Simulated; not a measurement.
# GeI3Mn, r2SCAN with spin-orbit coupling: a self-consistent calculation at fixed positions

Program: an electronic-structure code (development build), plane waves with its own PAW datasets. The cell is a known structure type with other elements put in, at an estimated volume. It was generated, and needn't be a real material.

## Input

Lengths are in Å, energies in eV and positions fractional. Keys for the starting density, mixing and convergence are left out.

```yaml
crystal:
  lattice:
    - [6.14456, 0.0, 0.0]
    - [0.0, 6.14456, 0.0]
    - [0.0, 0.0, 6.14456]
  atoms:
    - { symbol: Ge, position: [0.5, 0.5, 0.5] }
    - { symbol: I, position: [0.0, 0.5, 0.5] }
    - { symbol: I, position: [0.5, 0.0, 0.5] }
    - { symbol: I, position: [0.5, 0.5, 0.0] }
    - { symbol: Mn, position: [0.0, 0.0, 0.0], spin: 4.5, spin_axis: [0.0, 0.0, 1.0] }
kpoints:
  mp_grid: { grid: [3, 3, 3], shift: [0.5, 0.5, 0.5] }
magnetization:
  noncollinear: true
  spin_orbit: true
scf:
  occupations: { method: gaussian, width: 0.1142 }
hamiltonian:
  pseudopotentials: { kind: paw_fr }
  xc: r2scan
basis:
  ecutwfc: 500
```

## Result

- Free energy: -30750.1094 eV per cell, -6150.0219 eV per atom (its zero depends on the PAW datasets)
- Energy extrapolated to zero smearing: -30750.1094 eV per cell
- Valence electrons: 80
- k-points at the start of the run: 6
- Spin: spinor wavefunctions
- Total spin moment of the cell: about (0.0, 0.0, 6.0) μB

Electrons near each atom are the smooth valence density's integral over a sphere (radii in Å: Ge 1.40, I 1.40, Mn 1.40). The spheres may overlap, only waves up to 11 Å⁻¹ are summed, and the values aren't ionic charges. The spin moments are the program's own, under a smooth weight round each atom that overlaps its neighbours', so an atom can show some of a neighbour's spin and they needn't add up to the total.

| Atom | Electrons | Spin moment (x, y, z), μB |
|---|---|---|
| Ge 1 | 12.30 | 0.00, 0.00, 0.01 |
| I 2 | 15.04 | 0.00, 0.00, 0.02 |
| I 3 | 15.04 | 0.00, 0.00, 0.02 |
| I 4 | 15.04 | 0.00, 0.00, 0.02 |
| Mn 5 | 13.33 | 0.00, 0.00, 4.71 |

Long-wave Fourier components of the smooth valence density, as its integral over the cell times exp(-iG·r), in electrons:

| h k l | d, Å | Re | Im |
|---|---|---|---|
| 0 0 1 | 6.145 | -14.0 | 0.00 |
| 0 1 0 | 6.145 | -14.0 | 0.00 |
| 1 0 0 | 6.145 | -14.0 | 0.00 |
| 0 1 1 | 4.345 | 10.1 | 0.00 |
| 0 1 -1 | 4.345 | 10.1 | 0.00 |
| 1 0 1 | 4.345 | 10.1 | 0.00 |
| 1 0 -1 | 4.345 | 10.1 | 0.00 |
| 1 1 0 | 4.345 | 10.1 | 0.00 |
| 1 -1 0 | 4.345 | 10.1 | 0.00 |
| 1 1 1 | 3.548 | 35.3 | 0.00 |
| 1 1 -1 | 3.548 | 35.3 | 0.00 |
| 1 -1 1 | 3.548 | 35.3 | 0.00 |
| 1 -1 -1 | 3.548 | 35.3 | 0.00 |
| 0 0 2 | 3.072 | 50.9 | 0.00 |

This state isn't known to be the ground state.
